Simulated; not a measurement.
# CaO, a composed functional: a self-consistent calculation at fixed positions

Program: an electronic-structure code (development build), plane waves with its own PAW datasets. The cell matches entry 1011094 of the Crystallography Open Database, at 1.018 times its volume per atom.

## Input

Lengths are in Å, energies in eV and positions fractional. Keys for the starting density, mixing and convergence are left out.

```yaml
crystal:
  lattice:
    - [0.0, 2.42032675, 2.42032675]
    - [2.42032675, 0.0, 2.42032675]
    - [2.42032675, 2.42032675, 0.0]
  atoms:
    - { symbol: Ca, position: [0.0, 0.0, 0.0] }
    - { symbol: O, position: [0.5, 0.5, 0.5] }
kpoints:
  mp_grid: { grid: [6, 6, 6], shift: [0.0, 0.0, 0.0] }
magnetization:
  spin_polarized: false
scf:
  occupations: { method: fermi_dirac }
  lower_state_search: "off"
hamiltonian:
  pseudopotentials: { kind: paw }
  xc: { exchange: { pbe: 0.29, rpw86: 0.71 }, correlation: lda }
basis:
  ecutwfc: 420
```

## Result

- Free energy: -2434.7625 eV per cell, -1217.3813 eV per atom (its zero depends on the PAW datasets)
- Energy extrapolated to zero smearing: -2434.7625 eV per cell
- Valence electrons: 16
- k-points at the start of the run: 16
- Spin: not polarised

Electrons near each atom are the smooth valence density's integral over a sphere (radii in Å: Ca 1.40, O 0.95). The spheres may overlap, only waves up to 11 Å⁻¹ are summed, and the values aren't ionic charges.

| Atom | Electrons |
|---|---|
| Ca 1 | 8.63 |
| O 2 | 5.71 |

Long-wave Fourier components of the smooth valence density, as its integral over the cell times exp(-iG·r), in electrons:

| h k l | d, Å | Re | Im |
|---|---|---|---|
| 0 0 1 | 2.795 | 0.94 | 0.00 |
| 0 1 0 | 2.795 | 0.94 | 0.00 |
| 1 0 0 | 2.795 | 0.94 | 0.00 |
| 1 1 1 | 2.795 | 0.94 | 0.00 |
| 0 1 1 | 2.420 | 8.55 | 0.00 |
| 1 0 1 | 2.420 | 8.55 | 0.00 |
| 1 1 0 | 2.420 | 8.55 | 0.00 |
| 0 1 -1 | 1.711 | 5.05 | 0.00 |
| 1 0 -1 | 1.711 | 5.05 | 0.00 |
| 1 1 2 | 1.711 | 5.05 | 0.00 |
| 1 -1 0 | 1.711 | 5.05 | 0.00 |
| 1 2 1 | 1.711 | 5.05 | 0.00 |
| 2 1 1 | 1.711 | 5.05 | 0.00 |
| 0 1 2 | 1.460 | 0.21 | 0.00 |

This state isn't known to be the ground state.
